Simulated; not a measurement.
# Re2Rh6, a composed functional: a self-consistent calculation at fixed positions

Program: an electronic-structure code (development build), plane waves with its own PAW datasets. The cell is a known structure type with other elements put in, at an estimated volume. It was generated, and needn't be a real material.

## Input

Lengths are in Å, energies in eV and positions fractional. Keys for the starting density, mixing and convergence are left out.

```yaml
crystal:
  lattice:
    - [2.727662, 4.724444, 0.0]
    - [-2.727662, 4.724444, 0.0]
    - [0.0, 0.0, 4.349461]
  atoms:
    - { symbol: Re, position: [0.3333, 0.3334, 0.25] }
    - { symbol: Re, position: [0.6666, 0.6667, 0.75] }
    - { symbol: Rh, position: [0.833, 0.833, 0.25] }
    - { symbol: Rh, position: [0.167, 0.666, 0.75] }
    - { symbol: Rh, position: [0.334, 0.833, 0.25] }
    - { symbol: Rh, position: [0.167, 0.167, 0.75] }
    - { symbol: Rh, position: [0.833, 0.334, 0.25] }
    - { symbol: Rh, position: [0.666, 0.167, 0.75] }
kpoints:
  mp_grid: { grid: [4, 4, 4], shift: [0.0, 0.0, 0.5] }
magnetization:
  spin_polarized: false
scf:
  occupations: { method: fermi_dirac }
  lower_state_search: "off"
hamiltonian:
  pseudopotentials: { kind: paw }
  xc: { exchange: rpbe, correlation: pbe }
basis:
  ecutwfc: 420
```

## Result

- Free energy: -60225.0731 eV per cell, -7528.1341 eV per atom (its zero depends on the PAW datasets)
- Energy extrapolated to zero smearing: -60224.9207 eV per cell
- Valence electrons: 132
- k-points at the start of the run: 14
- Spin: not polarised

Electrons near each atom are the smooth valence density's integral over a sphere (radii in Å: Re 1.40, Rh 1.40). The spheres may overlap, only waves up to 11 Å⁻¹ are summed, and the values aren't ionic charges.

| Atom | Electrons |
|---|---|
| Re 1 | 13.68 |
| Re 2 | 13.68 |
| Rh 3 | 16.54 |
| Rh 4 | 16.54 |
| Rh 5 | 16.54 |
| Rh 6 | 16.54 |
| Rh 7 | 16.54 |
| Rh 8 | 16.54 |

Long-wave Fourier components of the smooth valence density, as its integral over the cell times exp(-iG·r), in electrons:

| h k l | d, Å | Re | Im |
|---|---|---|---|
| 0 1 0 | 4.724 | 2.19 | 0.00 |
| 1 0 0 | 4.724 | 2.19 | 0.00 |
| 1 1 0 | 4.724 | 2.19 | 0.00 |
| 0 1 1 | 3.200 | 4.49 | 0.00 |
| 0 1 -1 | 3.200 | -4.49 | 0.00 |
| 1 0 1 | 3.200 | 4.49 | 0.00 |
| 1 0 -1 | 3.200 | -4.49 | 0.00 |
| 1 1 1 | 3.200 | -4.48 | 0.00 |
| 1 1 -1 | 3.200 | 4.48 | 0.00 |
| 1 -1 0 | 2.728 | -4.97 | 0.01 |
| 1 2 0 | 2.728 | -4.97 | 0.00 |
| 2 1 0 | 2.728 | -4.97 | 0.00 |
| 0 2 0 | 2.362 | -31.0 | 0.00 |
| 2 0 0 | 2.362 | -31.0 | 0.00 |

This state isn't known to be the ground state.
